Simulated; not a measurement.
# Cu2H2, PBE: a self-consistent calculation at fixed positions

Program: an electronic-structure code (development build), plane waves with its own PAW datasets. The cell is strained, with displaced atoms. It was generated, and needn't be a real material.

## Input

Lengths are in Å, energies in eV and positions fractional. Keys for the starting density, mixing and convergence are left out.

```yaml
crystal:
  lattice:
    - [1.412367, 2.490301, 0.056125]
    - [-1.330617, 2.443103, 0.066408]
    - [-0.0164, 0.11283, 4.593045]
  atoms:
    - { symbol: Cu, position: [0.303916, 0.36694, 0.020525] }
    - { symbol: Cu, position: [0.714045, 0.678229, 0.478047] }
    - { symbol: H, position: [0.307033, 0.279155, 0.411513] }
    - { symbol: H, position: [0.661533, 0.688154, 0.878224] }
kpoints:
  mp_grid: { grid: [7, 7, 4], shift: [0.0, 0.5, 0.5] }
magnetization:
  spin_polarized: false
scf:
  occupations: { method: fermi_dirac }
  lower_state_search: "off"
hamiltonian:
  pseudopotentials: { kind: paw }
  xc: pbe
basis:
  ecutwfc: 420
```

## Result

- Free energy: -13281.1110 eV per cell, -3320.2777 eV per atom (its zero depends on the PAW datasets)
- Energy extrapolated to zero smearing: -13281.1107 eV per cell
- Valence electrons: 40
- k-points at the start of the run: 98
- Spin: not polarised

Electrons near each atom are the smooth valence density's integral over a sphere (radii in Å: Cu 1.40, H 0.66). The spheres may overlap, only waves up to 11 Å⁻¹ are summed, and the values aren't ionic charges.

| Atom | Electrons |
|---|---|
| Cu 1 | 18.79 |
| Cu 2 | 19.04 |
| H 3 | 0.84 |
| H 4 | 0.72 |

Long-wave Fourier components of the smooth valence density, as the integral over the cell of the density times exp(-iG·r), in electrons:

| h k l | d, Å | Re | Im |
|---|---|---|---|
| 0 0 1 | 4.589 | -0.08 | -4.34 |
| 1 1 0 | 2.463 | -17.3 | 3.17 |
| 1 0 0 | 2.431 | -7.69 | 0.34 |
| 0 1 0 | 2.362 | -14.4 | 1.98 |
| 0 0 2 | 2.294 | 24.5 | 1.22 |
| 1 1 1 | 2.217 | 4.59 | 19.9 |
| 1 0 1 | 2.163 | -1.72 | -21.4 |
| 1 0 -1 | 2.134 | -0.97 | -22.8 |
| 0 1 1 | 2.127 | -3.06 | -17.0 |
| 1 1 -1 | 2.127 | 3.02 | 15.2 |
| 0 1 -1 | 2.074 | -2.60 | -19.9 |
| 1 1 2 | 1.722 | -8.20 | 1.17 |
| 1 0 2 | 1.683 | -10.2 | 0.08 |
| 0 1 2 | 1.672 | -14.6 | 1.64 |

This state isn't known to be the ground state.
